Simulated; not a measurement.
# Ti8O23Sr8, r2SCAN: a self-consistent calculation at fixed positions

Program: an electronic-structure code (development build), plane waves with its own PAW datasets. The cell is a crystal's, with a point defect. It was generated, and needn't be a real material.

## Input

Lengths are in Å, energies in eV and positions fractional. Keys for the starting density, mixing and convergence are left out.

```yaml
crystal:
  lattice:
    - [7.74797714, 0.0, 0.0]
    - [0.0, 7.74797714, 0.0]
    - [0.0, 0.0, 7.74797714]
  atoms:
    - { symbol: Ti, position: [0.0, 0.0, 0.0] }
    - { symbol: Ti, position: [0.0, 0.0, 0.5] }
    - { symbol: Ti, position: [0.0, 0.5, 0.0] }
    - { symbol: Ti, position: [0.0, 0.5, 0.5] }
    - { symbol: Ti, position: [0.5, 0.0, 0.0] }
    - { symbol: Ti, position: [0.5, 0.0, 0.5] }
    - { symbol: Ti, position: [0.5, 0.5, 0.0], spin: 1.0 }
    - { symbol: Ti, position: [0.5, 0.5, 0.5], spin: 1.0 }
    - { symbol: O, position: [0.25, 0.0, 0.0] }
    - { symbol: O, position: [0.25, 0.0, 0.5] }
    - { symbol: O, position: [0.25, 0.5, 0.0] }
    - { symbol: O, position: [0.25, 0.5, 0.5] }
    - { symbol: O, position: [0.75, 0.0, 0.0] }
    - { symbol: O, position: [0.75, 0.0, 0.5] }
    - { symbol: O, position: [0.75, 0.5, 0.0] }
    - { symbol: O, position: [0.75, 0.5, 0.5] }
    - { symbol: O, position: [0.0, 0.25, 0.0] }
    - { symbol: O, position: [0.0, 0.25, 0.5] }
    - { symbol: O, position: [0.0, 0.75, 0.0] }
    - { symbol: O, position: [0.0, 0.75, 0.5] }
    - { symbol: O, position: [0.5, 0.25, 0.0] }
    - { symbol: O, position: [0.5, 0.25, 0.5] }
    - { symbol: O, position: [0.5, 0.75, 0.0] }
    - { symbol: O, position: [0.5, 0.75, 0.5] }
    - { symbol: O, position: [0.0, 0.0, 0.25] }
    - { symbol: O, position: [0.0, 0.0, 0.75] }
    - { symbol: O, position: [0.0, 0.5, 0.25] }
    - { symbol: O, position: [0.0, 0.5, 0.75] }
    - { symbol: O, position: [0.5, 0.0, 0.25] }
    - { symbol: O, position: [0.5, 0.0, 0.75] }
    - { symbol: O, position: [0.5, 0.5, 0.25] }
    - { symbol: Sr, position: [0.25, 0.25, 0.25] }
    - { symbol: Sr, position: [0.25, 0.25, 0.75] }
    - { symbol: Sr, position: [0.25, 0.75, 0.25] }
    - { symbol: Sr, position: [0.25, 0.75, 0.75] }
    - { symbol: Sr, position: [0.75, 0.25, 0.25] }
    - { symbol: Sr, position: [0.75, 0.25, 0.75] }
    - { symbol: Sr, position: [0.75, 0.75, 0.25] }
    - { symbol: Sr, position: [0.75, 0.75, 0.75] }
kpoints:
  mp_grid: { grid: [3, 3, 3], shift: [0.5, 0.5, 0.5] }
magnetization:
  spin_polarized: true
scf:
  occupations: { method: gaussian, width: 0.0935 }
hamiltonian:
  pseudopotentials: { kind: paw }
  xc: r2scan
basis:
  ecutwfc: 500
```

## Result

- Free energy: -61625.2469 eV per cell, -1580.1345 eV per atom (its zero depends on the PAW datasets)
- Energy extrapolated to zero smearing: -61625.2301 eV per cell
- Valence electrons: 314
- k-points at the start of the run: 6
- Spin: collinear

Electrons near each atom are the smooth valence density's integral over a sphere (radii in Å: Ti 1.40, O 0.95, Sr 1.40). The spheres may overlap, only waves up to 11 Å⁻¹ are summed, and the values aren't ionic charges. The spin moments are the program's own, from other spheres that don't overlap.

| Atom | Electrons | Spin moment, μB |
|---|---|---|
| Ti 1 | 12.18 | 0.01 |
| Ti 2 | 12.18 | 0.01 |
| Ti 3 | 12.18 | 0.02 |
| Ti 4 | 12.18 | 0.02 |
| Ti 5 | 12.18 | 0.02 |
| Ti 6 | 12.18 | 0.02 |
| Ti 7 | 11.91 | 0.03 |
| Ti 8 | 11.91 | 0.03 |
| O 9 | 5.80 | 0.00 |
| O 10 | 5.80 | 0.00 |
| O 11 | 5.79 | 0.00 |
| O 12 | 5.79 | 0.00 |
| O 13 | 5.80 | 0.00 |
| O 14 | 5.80 | 0.00 |
| O 15 | 5.79 | 0.00 |
| O 16 | 5.79 | 0.00 |
| O 17 | 5.80 | 0.00 |
| O 18 | 5.80 | 0.00 |
| O 19 | 5.80 | 0.00 |
| O 20 | 5.80 | 0.00 |
| O 21 | 5.79 | 0.00 |
| O 22 | 5.79 | 0.00 |
| O 23 | 5.79 | 0.00 |
| O 24 | 5.79 | 0.00 |
| O 25 | 5.80 | 0.00 |
| O 26 | 5.79 | 0.00 |
| O 27 | 5.80 | 0.00 |
| O 28 | 5.80 | 0.00 |
| O 29 | 5.80 | 0.00 |
| O 30 | 5.80 | 0.00 |
| O 31 | 5.78 | 0.03 |
| Sr 32 | 8.07 | 0.00 |
| Sr 33 | 8.07 | 0.01 |
| Sr 34 | 8.07 | 0.00 |
| Sr 35 | 8.07 | 0.01 |
| Sr 36 | 8.07 | 0.00 |
| Sr 37 | 8.07 | 0.01 |
| Sr 38 | 8.07 | 0.00 |
| Sr 39 | 8.07 | 0.01 |

Long-wave Fourier components of the smooth valence density, as its integral over the cell times exp(-iG·r), in electrons:

| h k l | d, Å | Re | Im |
|---|---|---|---|
| 0 0 1 | 7.748 | 0.00 | -5.76 |
| 0 1 0 | 7.748 | 5.80 | 0.00 |
| 1 0 0 | 7.748 | 5.80 | 0.00 |
| 0 1 1 | 5.479 | 0.00 | 5.53 |
| 0 1 -1 | 5.479 | 0.00 | -5.53 |
| 1 0 1 | 5.479 | 0.00 | 5.53 |
| 1 0 -1 | 5.479 | 0.00 | -5.53 |
| 1 1 0 | 5.479 | -5.51 | 0.00 |
| 1 -1 0 | 5.479 | -5.51 | 0.00 |
| 1 1 1 | 4.473 | 0.00 | -5.29 |
| 1 1 -1 | 4.473 | 0.00 | 5.29 |
| 1 -1 1 | 4.473 | 0.00 | -5.29 |
| 1 -1 -1 | 4.473 | 0.00 | 5.29 |
| 0 0 2 | 3.874 | 66.0 | 0.00 |

This state isn't known to be the ground state.
